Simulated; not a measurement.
# Pt2Ba2, a composed functional: a self-consistent calculation at fixed positions

Program: an electronic-structure code (development build), plane waves with its own PAW datasets. The cell is strained, with displaced atoms. It was generated, and needn't be a real material.

## Input

Lengths are in Å, energies in eV and positions fractional. Keys for the starting density, mixing and convergence are left out.

```yaml
crystal:
  lattice:
    - [2.465846, 4.436456, -0.129221]
    - [-2.500145, 4.456259, 0.061323]
    - [-0.204222, -0.042015, 5.295153]
  atoms:
    - { symbol: Pt, position: [0.00441, 0.983816, 0.998685] }
    - { symbol: Pt, position: [0.984972, 0.013799, 0.508975] }
    - { symbol: Ba, position: [0.331607, 0.334324, 0.240028] }
    - { symbol: Ba, position: [0.667691, 0.659677, 0.767099] }
kpoints:
  mp_grid: { grid: [4, 4, 4], shift: [0.5, 0.0, 0.0] }
magnetization:
  spin_polarized: false
scf:
  occupations: { method: gaussian, width: 0.0527 }
  lower_state_search: "off"
hamiltonian:
  pseudopotentials: { kind: paw }
  xc: { exchange: r2scan, correlation: pbesol }
basis:
  ecutwfc: 500
```

## Result

- Free energy: -37053.1278 eV per cell, -9263.2819 eV per atom (its zero depends on the PAW datasets)
- Energy extrapolated to zero smearing: -37053.1278 eV per cell
- Valence electrons: 56
- k-points at the start of the run: 32
- Spin: not polarised

Electrons near each atom are the smooth valence density's integral over a sphere (radii in Å: Pt 1.40, Ba 1.40). The spheres may overlap, only waves up to 11 Å⁻¹ are summed, and the values aren't ionic charges.

| Atom | Electrons |
|---|---|
| Pt 1 | 17.14 |
| Pt 2 | 17.10 |
| Ba 3 | 7.44 |
| Ba 4 | 7.44 |

Long-wave Fourier components of the smooth valence density, as the integral over the cell of the density times exp(-iG·r), in electrons:

| h k l | d, Å | Re | Im |
|---|---|---|---|
| 0 0 1 | 5.283 | 1.16 | 0.94 |
| 1 1 0 | 4.446 | 23.0 | 1.05 |
| 0 1 0 | 4.344 | 22.3 | 0.10 |
| 1 0 0 | 4.312 | 22.7 | 0.94 |
| 1 0 -1 | 3.470 | 7.31 | -2.13 |
| 0 1 1 | 3.458 | -7.70 | 3.16 |
| 1 1 -1 | 3.429 | -7.78 | -0.30 |
| 1 1 1 | 3.375 | 6.90 | 1.58 |
| 0 1 -1 | 3.261 | 6.35 | 1.75 |
| 1 0 1 | 3.225 | -7.06 | -0.55 |
| 0 0 2 | 2.642 | 13.8 | -0.69 |
| 1 2 0 | 2.553 | 22.8 | 1.07 |
| 2 1 0 | 2.534 | 22.6 | 1.45 |
| 1 -1 0 | 2.477 | 21.7 | 0.38 |

This state isn't known to be the ground state.
